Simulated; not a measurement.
# Ga4I2, HSE06: a self-consistent calculation at fixed positions

Program: an electronic-structure code (development build), plane waves with its own PAW datasets. The cell is a known structure type with other elements put in, at an estimated volume. It was generated, and needn't be a real material.

## Input

Lengths are in Å, energies in eV and positions fractional. Keys for the starting density, mixing and convergence are left out.

```yaml
crystal:
  lattice:
    - [4.16133, 0.0, 0.0]
    - [0.0, 4.16133, 0.0]
    - [0.0, 0.0, 8.522966]
  atoms:
    - { symbol: Ga, position: [0.0, 0.5, 0.33] }
    - { symbol: Ga, position: [0.5, 0.0, 0.67] }
    - { symbol: Ga, position: [0.0, 0.0, 0.0] }
    - { symbol: Ga, position: [0.5, 0.5, 0.0] }
    - { symbol: I, position: [0.0, 0.5, 0.735] }
    - { symbol: I, position: [0.5, 0.0, 0.265] }
kpoints:
  mp_grid: { grid: [3, 3, 1], shift: [0, 0, 0] }
magnetization:
  spin_polarized: false
scf:
  occupations: { method: fermi_dirac }
hamiltonian:
  pseudopotentials: { kind: paw }
  xc: hse06
basis:
  ecutwfc: 420
```

## Result

The hybrid ran on the mesh above. Its free energy and density were then corrected to a 4×4×2 mesh, by adding the change that a PBE run showed between the two meshes.

- Free energy: -30167.1792 eV per cell, -5027.8632 eV per atom (its zero depends on the PAW datasets)
- Valence electrons: 86
- k-points at the start of the run: 3
- Spin: not polarised

Electrons near each atom are the smooth valence density's integral over a sphere (radii in Å: Ga 1.40, I 1.40). The spheres may overlap, only waves up to 11 Å⁻¹ are summed, and the values aren't ionic charges.

| Atom | Electrons |
|---|---|
| Ga 1 | 11.65 |
| Ga 2 | 11.65 |
| Ga 3 | 11.76 |
| Ga 4 | 11.76 |
| I 5 | 15.21 |
| I 6 | 15.21 |

Long-wave Fourier components of the smooth valence density, as its integral over the cell times exp(-iG·r), in electrons:

| h k l | d, Å | Re | Im |
|---|---|---|---|
| 0 0 1 | 8.523 | 9.80 | 0.00 |
| 0 0 2 | 4.261 | -15.2 | 0.00 |
| 0 1 1 | 3.739 | 0.00 | -6.07 |
| 0 1 -1 | 3.739 | 0.00 | 6.07 |
| 1 0 1 | 3.739 | 0.00 | 6.07 |
| 1 0 -1 | 3.739 | 0.00 | -6.07 |
| 0 1 2 | 2.977 | 0.00 | -11.4 |
| 0 1 -2 | 2.977 | 0.00 | 11.4 |
| 1 0 2 | 2.977 | 0.00 | 11.4 |
| 1 0 -2 | 2.977 | 0.00 | -11.4 |
| 1 1 0 | 2.942 | -20.0 | 0.00 |
| 1 -1 0 | 2.942 | -20.0 | 0.00 |
| 0 0 3 | 2.841 | 40.7 | 0.00 |
| 1 1 1 | 2.781 | 27.4 | 0.00 |

This state isn't known to be the ground state.
